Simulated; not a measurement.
# Be2Rh6, PBE with spin-orbit coupling: a self-consistent calculation at fixed positions

Program: an electronic-structure code (development build), plane waves with its own PAW datasets. The cell is a known structure type with other elements put in, at an estimated volume. It was generated, and needn't be a real material.

## Input

Lengths are in Å, energies in eV and positions fractional. Keys for the starting density, mixing and convergence are left out.

```yaml
crystal:
  lattice:
    - [2.598273, 4.500336, 0.0]
    - [-2.598273, 4.500336, 0.0]
    - [0.0, 0.0, 4.14314]
  atoms:
    - { symbol: Be, position: [0.3333, 0.3334, 0.25] }
    - { symbol: Be, position: [0.6666, 0.6667, 0.75] }
    - { symbol: Rh, position: [0.833, 0.833, 0.25], spin: 1, spin_axis: [0.0, 0.0, 1.0] }
    - { symbol: Rh, position: [0.167, 0.666, 0.75], spin: -1, spin_axis: [0.0, 0.0, 1.0] }
    - { symbol: Rh, position: [0.334, 0.833, 0.25], spin: 1, spin_axis: [0.0, 0.0, 1.0] }
    - { symbol: Rh, position: [0.167, 0.167, 0.75], spin: -1, spin_axis: [0.0, 0.0, 1.0] }
    - { symbol: Rh, position: [0.833, 0.334, 0.25], spin: 1, spin_axis: [0.0, 0.0, 1.0] }
    - { symbol: Rh, position: [0.666, 0.167, 0.75], spin: -1, spin_axis: [0.0, 0.0, 1.0] }
kpoints:
  mp_grid: { grid: [4, 4, 4], shift: [0.0, 0.0, 0.0] }
magnetization:
  noncollinear: true
  spin_orbit: true
scf:
  occupations: { method: fermi_dirac, width: 0.0171 }
hamiltonian:
  pseudopotentials: { kind: paw_fr }
  xc: pbe
basis:
  ecutwfc: 420
```

## Result

- Free energy: -38614.0160 eV per cell, -4826.7520 eV per atom (its zero depends on the PAW datasets)
- Energy extrapolated to zero smearing: -38614.0119 eV per cell
- Valence electrons: 106
- k-points at the start of the run: 30
- Spin: spinor wavefunctions, with every site's spin moment under 0.01 μB

Electrons near each atom are the smooth valence density's integral over a sphere (radii in Å: Be 1.31, Rh 1.40). The spheres may overlap, only waves up to 11 Å⁻¹ are summed, and the values aren't ionic charges.

| Atom | Electrons |
|---|---|
| Be 1 | 2.10 |
| Be 2 | 2.10 |
| Rh 3 | 16.64 |
| Rh 4 | 16.64 |
| Rh 5 | 16.64 |
| Rh 6 | 16.64 |
| Rh 7 | 16.64 |
| Rh 8 | 16.64 |

Long-wave Fourier components of the smooth valence density, as its integral over the cell times exp(-iG·r), in electrons:

| h k l | d, Å | Re | Im |
|---|---|---|---|
| 0 1 0 | 4.500 | 12.3 | 0.00 |
| 1 0 0 | 4.500 | 12.3 | 0.00 |
| 1 1 0 | 4.500 | 12.3 | 0.00 |
| 0 1 1 | 3.048 | 17.8 | 0.00 |
| 0 1 -1 | 3.048 | -17.8 | 0.00 |
| 1 0 1 | 3.048 | 17.8 | 0.00 |
| 1 0 -1 | 3.048 | -17.8 | 0.00 |
| 1 1 1 | 3.048 | -17.8 | 0.00 |
| 1 1 -1 | 3.048 | 17.8 | 0.00 |
| 1 -1 0 | 2.598 | -17.9 | 0.00 |
| 1 2 0 | 2.598 | -17.9 | 0.00 |
| 2 1 0 | 2.598 | -17.9 | 0.00 |
| 0 2 0 | 2.250 | -23.7 | 0.00 |
| 2 0 0 | 2.250 | -23.7 | 0.00 |

This state isn't known to be the ground state.
